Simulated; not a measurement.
# Bi4Pb2Se8, PBE: a self-consistent calculation at fixed positions

Program: an electronic-structure code (development build), plane waves with its own PAW datasets. The cell is a slab in vacuum. It was generated, and needn't be a real material.

## Input

Lengths are in Å, energies in eV and positions fractional. Keys for the starting density, mixing and convergence are left out.

```yaml
crystal:
  lattice:
    - [4.231444, 0.0, 0.0]
    - [-1.819278, 13.722145, 0.0]
    - [0.0, 0.0, 23.76499498]
  atoms:
    - { symbol: Bi, position: [0.064335, 0.713747, 0.48946675] }
    - { symbol: Bi, position: [0.565331, 0.684264, 0.64233108] }
    - { symbol: Bi, position: [0.849478, 0.232738, 0.4611453] }
    - { symbol: Bi, position: [0.353516, 0.206325, 0.62221443] }
    - { symbol: Pb, position: [0.15911, 0.985923, 0.40074353] }
    - { symbol: Pb, position: [0.719949, 0.949703, 0.5550578] }
    - { symbol: Se, position: [0.00789, 0.613439, 0.37828565] }
    - { symbol: Se, position: [0.542451, 0.588074, 0.53364514] }
    - { symbol: Se, position: [0.380459, 0.364845, 0.42881268] }
    - { symbol: Se, position: [0.897343, 0.35183, 0.56997766] }
    - { symbol: Se, position: [0.619669, 0.851904, 0.44959461] }
    - { symbol: Se, position: [0.166263, 0.825692, 0.60573276] }
    - { symbol: Se, position: [0.764513, 0.130246, 0.35766892] }
    - { symbol: Se, position: [0.235961, 0.092006, 0.50896093] }
kpoints:
  mp_grid: { grid: [4, 2, 1], shift: [0.0, 0.5, 0.0] }
magnetization:
  spin_polarized: false
scf:
  occupations: { method: fermi_dirac }
  lower_state_search: "off"
hamiltonian:
  pseudopotentials: { kind: paw }
  xc: pbe
efield:
  axis: 3
  dipole_correction: true
  amplitude: -0.08
basis:
  ecutwfc: 420
```

## Result

- Free energy: -117151.3525 eV per cell, -8367.9538 eV per atom (its zero depends on the PAW datasets)
- Energy extrapolated to zero smearing: -117151.1764 eV per cell
- Valence electrons: 216
- k-points at the start of the run: 4
- Spin: not polarised

Electrons near each atom are the smooth valence density's integral over a sphere (radii in Å: Bi 1.40, Pb 1.40, Se 1.40). The spheres may overlap, only waves up to 11 Å⁻¹ are summed, and the values aren't ionic charges.

| Atom | Electrons |
|---|---|
| Bi 1 | 12.63 |
| Bi 2 | 12.63 |
| Bi 3 | 12.65 |
| Bi 4 | 12.59 |
| Pb 5 | 11.86 |
| Pb 6 | 11.90 |
| Se 7 | 14.60 |
| Se 8 | 14.81 |
| Se 9 | 14.75 |
| Se 10 | 14.65 |
| Se 11 | 14.96 |
| Se 12 | 14.91 |
| Se 13 | 14.81 |
| Se 14 | 14.94 |

Long-wave Fourier components of the smooth valence density, as its integral over the cell times exp(-iG·r), in electrons:

| h k l | d, Å | Re | Im |
|---|---|---|---|
| 0 0 1 | 23.765 | -182 | -0.62 |
| 0 1 0 | 13.722 | 17.9 | 5.00 |
| 0 1 1 | 11.883 | -26.3 | -9.36 |
| 0 1 -1 | 11.883 | -3.67 | 1.62 |
| 0 0 2 | 11.883 | 101 | 1.41 |
| 0 1 2 | 8.983 | 21.9 | 7.94 |
| 0 1 -2 | 8.983 | -5.85 | -5.07 |
| 0 0 3 | 7.922 | -17.9 | -1.89 |
| 0 2 0 | 6.861 | -27.5 | -16.4 |
| 0 1 3 | 6.861 | -7.93 | -2.88 |
| 0 1 -3 | 6.861 | 5.51 | 3.46 |
| 0 2 1 | 6.592 | 10.1 | -10.1 |
| 0 2 -1 | 6.592 | 32.1 | 25.8 |
| 0 2 2 | 5.942 | 6.86 | 30.8 |

This state isn't known to be the ground state.
